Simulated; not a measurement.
# Au2K2Sb2, a composed functional: a self-consistent calculation at fixed positions

Program: an electronic-structure code (development build), plane waves with its own PAW datasets. The cell is a known structure type with other elements put in, at an estimated volume. It was generated, and needn't be a real material.

## Input

Lengths are in Å, energies in eV and positions fractional. Keys for the starting density, mixing and convergence are left out.

```yaml
crystal:
  lattice:
    - [2.418002, 4.188099, 0.0]
    - [-2.418002, 4.188099, 0.0]
    - [0.0, 0.0, 8.177948]
  atoms:
    - { symbol: Au, position: [0.3333, 0.3334, 0.25] }
    - { symbol: Au, position: [0.6666, 0.6667, 0.75] }
    - { symbol: K, position: [0.0, 0.0, 0.0] }
    - { symbol: K, position: [0.0, 0.0, 0.5] }
    - { symbol: Sb, position: [0.3333, 0.3334, 0.75] }
    - { symbol: Sb, position: [0.6666, 0.6667, 0.25] }
kpoints:
  mp_grid: { grid: [3, 3, 1], shift: [0, 0, 0] }
magnetization:
  spin_polarized: false
scf:
  occupations: { method: gaussian, width: 0.0287 }
hamiltonian:
  pseudopotentials: { kind: paw }
  xc:
    exchange: pbe
    correlation: pbe
    exx: { coeff: 0.363, omega: 0.266 }
basis:
  ecutwfc: 420
```

## Result

The hybrid ran on the mesh above. Its free energy and density were then corrected to a 4×4×3 mesh, by adding the change that a PBE run showed between the two meshes.

- Free energy: -42367.9755 eV per cell, -7061.3293 eV per atom (its zero depends on the PAW datasets)
- Valence electrons: 86
- k-points at the start of the run: 4
- Spin: not polarised

Electrons near each atom are the smooth valence density's integral over a sphere (radii in Å: Au 1.40, K 1.40, Sb 1.40). The spheres may overlap, only waves up to 11 Å⁻¹ are summed, and the values aren't ionic charges.

| Atom | Electrons |
|---|---|
| Au 1 | 17.83 |
| Au 2 | 17.83 |
| K 3 | 7.89 |
| K 4 | 7.89 |
| Sb 5 | 13.07 |
| Sb 6 | 13.07 |

Long-wave Fourier components of the smooth valence density, as its integral over the cell times exp(-iG·r), in electrons:

| h k l | d, Å | Re | Im |
|---|---|---|---|
| 0 1 0 | 4.188 | -13.0 | 0.01 |
| 1 0 0 | 4.188 | -13.0 | -0.01 |
| 1 1 0 | 4.188 | -13.0 | 0.00 |
| 0 0 2 | 4.089 | -38.3 | 0.00 |
| 0 1 1 | 3.728 | -5.93 | 0.00 |
| 0 1 -1 | 3.728 | 5.93 | 0.00 |
| 1 0 1 | 3.728 | -5.93 | 0.00 |
| 1 0 -1 | 3.728 | 5.93 | 0.00 |
| 1 1 1 | 3.728 | 5.92 | 0.00 |
| 1 1 -1 | 3.728 | -5.92 | 0.00 |
| 0 1 2 | 2.926 | 30.0 | -0.01 |
| 0 1 -2 | 2.926 | 30.0 | -0.01 |
| 1 0 2 | 2.926 | 30.0 | 0.01 |
| 1 0 -2 | 2.926 | 30.0 | 0.01 |

This state isn't known to be the ground state.
